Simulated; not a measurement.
# Cu2Sc2O4, r2SCAN: a self-consistent calculation at fixed positions

Program: an electronic-structure code (development build), plane waves with its own PAW datasets. The cell matches entry 4000166 of the Crystallography Open Database, at 0.986 times its volume per atom.

## Input

Lengths are in Å, energies in eV and positions fractional. Keys for the starting density, mixing and convergence are left out.

```yaml
crystal:
  lattice:
    - [3.22034603, 0.0, 0.0]
    - [-1.61017301, 2.78890306, 0.0]
    - [0.0, 0.0, 11.36879584]
  atoms:
    - { symbol: Cu, position: [0.3333, 0.6667, 0.25] }
    - { symbol: Cu, position: [0.6666, 0.3333, 0.75] }
    - { symbol: Sc, position: [0.0, 0.0, 0.0] }
    - { symbol: Sc, position: [0.0, 0.0, 0.5] }
    - { symbol: O, position: [0.3333, 0.6667, 0.08984] }
    - { symbol: O, position: [0.6666, 0.3333, 0.58984] }
    - { symbol: O, position: [0.3333, 0.6667, 0.41016] }
    - { symbol: O, position: [0.6667, 0.3334, 0.91016] }
kpoints:
  mp_grid: { grid: [6, 6, 2], shift: [0.0, 0.0, 0.0] }
magnetization:
  spin_polarized: false
scf:
  occupations: { method: fermi_dirac }
hamiltonian:
  pseudopotentials: { kind: paw }
  xc: r2scan
basis:
  ecutwfc: 500
```

## Result

- Free energy: -19828.3618 eV per cell, -2478.5452 eV per atom (its zero depends on the PAW datasets)
- Energy extrapolated to zero smearing: -19828.3618 eV per cell
- Valence electrons: 84
- k-points at the start of the run: 40
- Spin: not polarised

Electrons near each atom are the smooth valence density's integral over a sphere (radii in Å: Cu 1.40, Sc 1.40, O 0.95). The spheres may overlap, only waves up to 11 Å⁻¹ are summed, and the values aren't ionic charges.

| Atom | Electrons |
|---|---|
| Cu 1 | 19.05 |
| Cu 2 | 19.05 |
| Sc 3 | 9.90 |
| Sc 4 | 9.90 |
| O 5 | 5.82 |
| O 6 | 5.82 |
| O 7 | 5.82 |
| O 8 | 5.82 |

Long-wave Fourier components of the smooth valence density, as its integral over the cell times exp(-iG·r), in electrons:

| h k l | d, Å | Re | Im |
|---|---|---|---|
| 0 0 2 | 5.684 | -7.24 | 0.00 |
| 0 0 4 | 2.842 | 29.5 | 0.00 |
| 0 1 0 | 2.789 | -10.9 | 0.00 |
| 1 0 0 | 2.789 | -10.9 | -0.01 |
| 1 -1 0 | 2.789 | -11.0 | -0.01 |
| 0 1 1 | 2.709 | 31.8 | 0.00 |
| 0 1 -1 | 2.709 | -31.8 | 0.00 |
| 1 0 1 | 2.709 | -31.8 | -0.01 |
| 1 0 -1 | 2.709 | 31.8 | 0.01 |
| 1 -1 1 | 2.709 | 31.8 | 0.01 |
| 1 -1 -1 | 2.709 | -31.8 | -0.01 |
| 0 1 2 | 2.504 | 20.5 | 0.00 |
| 0 1 -2 | 2.504 | 20.5 | 0.00 |
| 1 0 2 | 2.504 | 20.5 | 0.01 |

This state isn't known to be the ground state.
